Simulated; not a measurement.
# Ag5Sr, PBEsol with spin-orbit coupling: a self-consistent calculation at fixed positions

Program: an electronic-structure code (development build), plane waves with its own PAW datasets. The cell is strained, with displaced atoms. It was generated, and needn't be a real material.

## Input

Lengths are in Å, energies in eV and positions fractional. Keys for the starting density, mixing and convergence are left out.

```yaml
crystal:
  lattice:
    - [5.634803, 0.137777, -0.050214]
    - [-2.698083, 4.978864, 0.068162]
    - [-0.041201, 0.040793, 4.939679]
  atoms:
    - { symbol: Ag, position: [0.495408, 0.969474, 0.465126] }
    - { symbol: Ag, position: [0.500332, 0.416825, 0.493505] }
    - { symbol: Ag, position: [0.047113, 0.566837, 0.463883] }
    - { symbol: Sr, position: [0.908208, 0.979197, 0.024872] }
    - { symbol: Ag, position: [0.319959, 0.680974, 0.100795] }
    - { symbol: Ag, position: [0.661453, 0.312364, 0.961017] }
kpoints:
  mp_grid: { grid: [4, 4, 4], shift: [0.5, 0.5, 0.0] }
magnetization:
  noncollinear: true
  spin_orbit: true
scf:
  occupations: { method: gaussian, width: 0.1299 }
hamiltonian:
  pseudopotentials: { kind: paw_fr }
  xc: pbesol
basis:
  ecutwfc: 420
```

## Result

- Free energy: -41113.5739 eV per cell, -6852.2623 eV per atom (its zero depends on the PAW datasets)
- Energy extrapolated to zero smearing: -41113.5672 eV per cell
- Valence electrons: 105
- k-points at the start of the run: 32
- Spin: spinor wavefunctions, with every site's spin moment under 0.01 μB

Electrons near each atom are the smooth valence density's integral over a sphere (radii in Å: Ag 1.40, Sr 1.40). The spheres may overlap, only waves up to 11 Å⁻¹ are summed, and the values aren't ionic charges.

| Atom | Electrons |
|---|---|
| Ag 1 | 18.31 |
| Ag 2 | 18.11 |
| Ag 3 | 18.27 |
| Sr 4 | 8.02 |
| Ag 5 | 18.40 |
| Ag 6 | 18.06 |

Long-wave Fourier components of the smooth valence density, as its integral over the cell times exp(-iG·r), in electrons:

| h k l | d, Å | Re | Im |
|---|---|---|---|
| 0 1 0 | 5.043 | -19.0 | 2.27 |
| 1 0 0 | 5.020 | -26.5 | -2.18 |
| 0 0 1 | 4.939 | -12.0 | -14.6 |
| 1 -1 0 | 4.817 | -31.3 | -5.17 |
| 0 1 1 | 3.559 | 19.1 | -1.11 |
| 1 0 -1 | 3.533 | 18.1 | 7.01 |
| 1 0 1 | 3.508 | -3.78 | 10.2 |
| 0 1 -1 | 3.498 | -5.75 | -4.51 |
| 1 -1 -1 | 3.490 | -4.71 | -1.80 |
| 1 -1 1 | 3.409 | 13.5 | 14.3 |
| 1 1 0 | 2.950 | 17.4 | 16.5 |
| 1 -2 0 | 2.827 | 20.4 | 22.5 |
| 2 -1 0 | 2.815 | 15.4 | 12.3 |
| 1 1 1 | 2.539 | 32.3 | -6.53 |

This state isn't known to be the ground state.
